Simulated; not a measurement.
# Na2V2F4O4, r2SCAN: a self-consistent calculation at fixed positions

Program: an electronic-structure code (development build), plane waves with its own PAW datasets. The cell matches entry 1000373 of the Crystallography Open Database, at 1.000 times its volume per atom.

## Input

Lengths are in Å, energies in eV and positions fractional. Keys for the starting density, mixing and convergence are left out.

```yaml
crystal:
  lattice:
    - [6.399, 0.0, 0.0]
    - [0.0, 3.59, 0.0]
    - [-2.50369, 0.0, 6.772]
  atoms:
    - { symbol: Na, position: [0.6349, 0.7429, 0.2086] }
    - { symbol: Na, position: [0.3651, 0.2429, 0.7914] }
    - { symbol: V, position: [0.1387, 0.25, 0.2157] }
    - { symbol: V, position: [0.8613, 0.75, 0.7843] }
    - { symbol: F, position: [0.6214, 0.7366, 0.8816] }
    - { symbol: F, position: [0.3786, 0.2366, 0.1184] }
    - { symbol: F, position: [0.1391, 0.7272, 0.7577] }
    - { symbol: F, position: [0.8609, 0.2272, 0.2423] }
    - { symbol: O, position: [0.9052, 0.2321, 0.8573] }
    - { symbol: O, position: [0.0948, 0.7321, 0.1427] }
    - { symbol: O, position: [0.7135, 0.7521, 0.5572] }
    - { symbol: O, position: [0.2865, 0.2521, 0.4428] }
kpoints:
  mp_grid: { grid: [3, 5, 3], shift: [0.0, 0.0, 0.5] }
magnetization:
  spin_polarized: false
scf:
  occupations: { method: fermi_dirac }
  lower_state_search: "off"
hamiltonian:
  pseudopotentials: { kind: paw }
  xc: r2scan
basis:
  ecutwfc: 500
```

## Result

- Free energy: -14336.4578 eV per cell, -1194.7048 eV per atom (its zero depends on the PAW datasets)
- Energy extrapolated to zero smearing: -14336.4578 eV per cell
- Valence electrons: 96
- k-points at the start of the run: 15
- Spin: not polarised

Electrons near each atom are the smooth valence density's integral over a sphere (radii in Å: Na 1.40, V 1.40, F 0.96, O 0.95). The spheres may overlap, only waves up to 11 Å⁻¹ are summed, and the values aren't ionic charges.

| Atom | Electrons |
|---|---|
| Na 1 | 8.36 |
| Na 2 | 8.36 |
| V 3 | 14.29 |
| V 4 | 14.29 |
| F 5 | 6.76 |
| F 6 | 6.76 |
| F 7 | 6.76 |
| F 8 | 6.76 |
| O 9 | 5.74 |
| O 10 | 5.74 |
| O 11 | 5.73 |
| O 12 | 5.73 |

Long-wave Fourier components of the smooth valence density, as its integral over the cell times exp(-iG·r), in electrons:

| h k l | d, Å | Re | Im |
|---|---|---|---|
| 0 0 1 | 6.772 | 16.1 | 0.00 |
| 1 0 0 | 6.002 | 9.35 | 0.00 |
| 1 0 -1 | 5.547 | 11.3 | 0.00 |
| 1 0 1 | 3.874 | -6.44 | 0.00 |
| 1 0 -2 | 3.517 | -7.30 | 0.00 |
| 0 0 2 | 3.386 | -33.5 | 0.00 |
| 2 0 -1 | 3.183 | 24.9 | 0.00 |
| 0 1 1 | 3.172 | -18.0 | -0.78 |
| 0 1 -1 | 3.172 | 18.0 | 0.78 |
| 1 1 0 | 3.081 | -25.6 | 0.85 |
| 1 -1 0 | 3.081 | 25.6 | 0.85 |
| 1 1 -1 | 3.014 | 14.7 | -0.01 |
| 1 -1 -1 | 3.014 | -14.7 | -0.01 |
| 2 0 0 | 3.001 | -10.6 | 0.00 |

This state isn't known to be the ground state.
